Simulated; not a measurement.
# Gd4Sn2S10, PBE: a self-consistent calculation at fixed positions

Program: an electronic-structure code (development build), plane waves with its own PAW datasets. The cell is disordered. It was generated, and needn't be a real material.

## Input

Lengths are in Å, energies in eV and positions fractional. Keys for the starting density, mixing and convergence are left out.

```yaml
crystal:
  lattice:
    - [6.86213, 0.474777, -0.582582]
    - [-1.064054, 7.159379, 0.366294]
    - [-0.283908, -0.906591, 7.045222]
  atoms:
    - { symbol: Gd, position: [0.46086, 0.611126, 0.441495] }
    - { symbol: Gd, position: [0.972204, 0.99796, 0.930362] }
    - { symbol: Gd, position: [0.353135, 0.265285, 0.755911] }
    - { symbol: Gd, position: [0.965944, 0.677142, 0.282682] }
    - { symbol: Sn, position: [0.133236, 0.27786, 0.292859] }
    - { symbol: Sn, position: [0.563003, 0.632444, 0.998202] }
    - { symbol: S, position: [0.701222, 0.006385, 0.219607] }
    - { symbol: S, position: [0.782934, 0.359536, 0.459977] }
    - { symbol: S, position: [0.38565, 0.933967, 0.041099] }
    - { symbol: S, position: [0.280605, 0.982019, 0.423391] }
    - { symbol: S, position: [0.787378, 0.322294, 0.790493] }
    - { symbol: S, position: [0.77273, 0.92491, 0.535782] }
    - { symbol: S, position: [0.761344, 0.311838, 0.121042] }
    - { symbol: S, position: [0.110727, 0.55029, 0.904736] }
    - { symbol: S, position: [0.818335, 0.637924, 0.724583] }
    - { symbol: S, position: [0.547557, 0.910724, 0.76369] }
kpoints:
  mp_grid: { grid: [3, 3, 3], shift: [0.5, 0.0, 0.0] }
magnetization:
  spin_polarized: false
scf:
  occupations: { method: fermi_dirac }
  lower_state_search: "off"
hamiltonian:
  pseudopotentials: { kind: paw }
  xc: pbe
basis:
  ecutwfc: 420
```

## Result

- Free energy: -58375.2630 eV per cell, -3648.4539 eV per atom (its zero depends on the PAW datasets)
- Energy extrapolated to zero smearing: -58373.5604 eV per cell
- Valence electrons: 160
- k-points at the start of the run: 14
- Spin: not polarised

Electrons near each atom are the smooth valence density's integral over a sphere (radii in Å: Gd 1.40, Sn 1.40, S 1.32). The spheres may overlap, only waves up to 11 Å⁻¹ are summed, and the values aren't ionic charges.

| Atom | Electrons |
|---|---|
| Gd 1 | 15.85 |
| Gd 2 | 15.86 |
| Gd 3 | 15.81 |
| Gd 4 | 15.85 |
| Sn 5 | 12.22 |
| Sn 6 | 12.24 |
| S 7 | 5.30 |
| S 8 | 5.34 |
| S 9 | 5.31 |
| S 10 | 5.25 |
| S 11 | 5.39 |
| S 12 | 5.32 |
| S 13 | 5.40 |
| S 14 | 5.20 |
| S 15 | 5.35 |
| S 16 | 5.34 |

Long-wave Fourier components of the smooth valence density, as its integral over the cell times exp(-iG·r), in electrons:

| h k l | d, Å | Re | Im |
|---|---|---|---|
| 0 1 0 | 7.199 | -7.11 | 5.54 |
| 0 0 1 | 7.023 | 6.28 | -4.81 |
| 1 0 0 | 6.813 | 1.16 | 4.75 |
| 1 0 -1 | 5.269 | 8.22 | 22.0 |
| 0 1 -1 | 5.246 | -0.45 | -9.60 |
| 1 -1 0 | 5.194 | 26.2 | 4.83 |
| 0 1 1 | 4.833 | 25.4 | 7.52 |
| 1 1 0 | 4.734 | -3.67 | -5.72 |
| 1 0 1 | 4.583 | 9.22 | -9.91 |
| 1 -1 -1 | 4.272 | -0.65 | -12.1 |
| 1 1 -1 | 4.231 | 13.5 | -1.83 |
| 1 -1 1 | 4.086 | 9.42 | 10.0 |
| 1 1 1 | 3.678 | 0.45 | -0.14 |
| 0 2 0 | 3.599 | -5.04 | -13.1 |

This state isn't known to be the ground state.
